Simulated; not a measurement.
# Ta4As4Te4, r2SCAN: a self-consistent calculation at fixed positions

Program: an electronic-structure code (development build), plane waves with its own PAW datasets. The cell is a known structure type with other elements put in, at an estimated volume, with no exact symmetry. It was generated, and needn't be a real material.

## Input

Lengths are in Å, energies in eV and positions fractional. Keys for the starting density, mixing and convergence are left out.

```yaml
crystal:
  lattice:
    - [7.41285273, 0.02351543, -0.01971673]
    - [0.01253622, 3.93957686, -0.00133994]
    - [-0.02586261, -0.00329762, 9.70847236]
  atoms:
    - { symbol: Ta, position: [0.250599, 0.229475, 0.346337] }
    - { symbol: Ta, position: [0.26201, 0.76103, 0.843671] }
    - { symbol: Ta, position: [0.704345, 0.216038, 0.148302] }
    - { symbol: Ta, position: [0.771542, 0.755709, 0.644309] }
    - { symbol: As, position: [0.126278, 0.278957, 0.030464] }
    - { symbol: As, position: [0.393298, 0.730909, 0.554694] }
    - { symbol: As, position: [0.569796, 0.284818, 0.460453] }
    - { symbol: As, position: [0.885551, 0.797732, 0.956873] }
    - { symbol: Te, position: [0.113636, 0.253315, 0.645299] }
    - { symbol: Te, position: [0.427269, 0.819134, 0.159888] }
    - { symbol: Te, position: [0.598682, 0.342709, 0.848907] }
    - { symbol: Te, position: [0.934533, 0.781995, 0.314866] }
kpoints:
  mp_grid: { grid: [3, 5, 2], shift: [0.5, 0.5, 0.5] }
magnetization:
  spin_polarized: false
scf:
  occupations: { method: fermi_dirac }
  lower_state_search: "off"
hamiltonian:
  pseudopotentials: { kind: paw }
  xc: r2scan
basis:
  ecutwfc: 500
```

## Result

- Free energy: -87210.5252 eV per cell, -7267.5438 eV per atom (its zero depends on the PAW datasets)
- Energy extrapolated to zero smearing: -87210.3341 eV per cell
- Valence electrons: 176
- k-points at the start of the run: 15
- Spin: not polarised

Electrons near each atom are the smooth valence density's integral over a sphere (radii in Å: Ta 1.40, As 1.40, Te 1.40). The spheres may overlap, only waves up to 11 Å⁻¹ are summed, and the values aren't ionic charges.

| Atom | Electrons |
|---|---|
| Ta 1 | 10.96 |
| Ta 2 | 10.87 |
| Ta 3 | 10.98 |
| Ta 4 | 10.77 |
| As 5 | 13.97 |
| As 6 | 14.16 |
| As 7 | 14.17 |
| As 8 | 13.96 |
| Te 9 | 14.13 |
| Te 10 | 14.27 |
| Te 11 | 14.12 |
| Te 12 | 14.11 |

Long-wave Fourier components of the smooth valence density, as its integral over the cell times exp(-iG·r), in electrons:

| h k l | d, Å | Re | Im |
|---|---|---|---|
| 0 0 1 | 9.708 | 1.77 | -0.06 |
| 1 0 0 | 7.413 | -6.40 | -5.66 |
| 1 0 -1 | 5.907 | 12.3 | 4.61 |
| 1 0 1 | 5.877 | 13.4 | 7.06 |
| 0 0 2 | 4.854 | 9.72 | -3.28 |
| 1 0 -2 | 4.071 | 1.13 | -4.42 |
| 1 0 2 | 4.051 | -6.41 | 0.83 |
| 0 1 0 | 3.939 | 1.84 | 0.67 |
| 2 0 0 | 3.706 | 0.12 | -3.31 |
| 0 1 -1 | 3.651 | 6.48 | 12.6 |
| 0 1 1 | 3.650 | 0.82 | -9.73 |
| 1 1 0 | 3.488 | 0.90 | 3.52 |
| 1 -1 0 | 3.470 | 11.5 | -4.83 |
| 2 0 -1 | 3.469 | -19.5 | 5.80 |

This state isn't known to be the ground state.
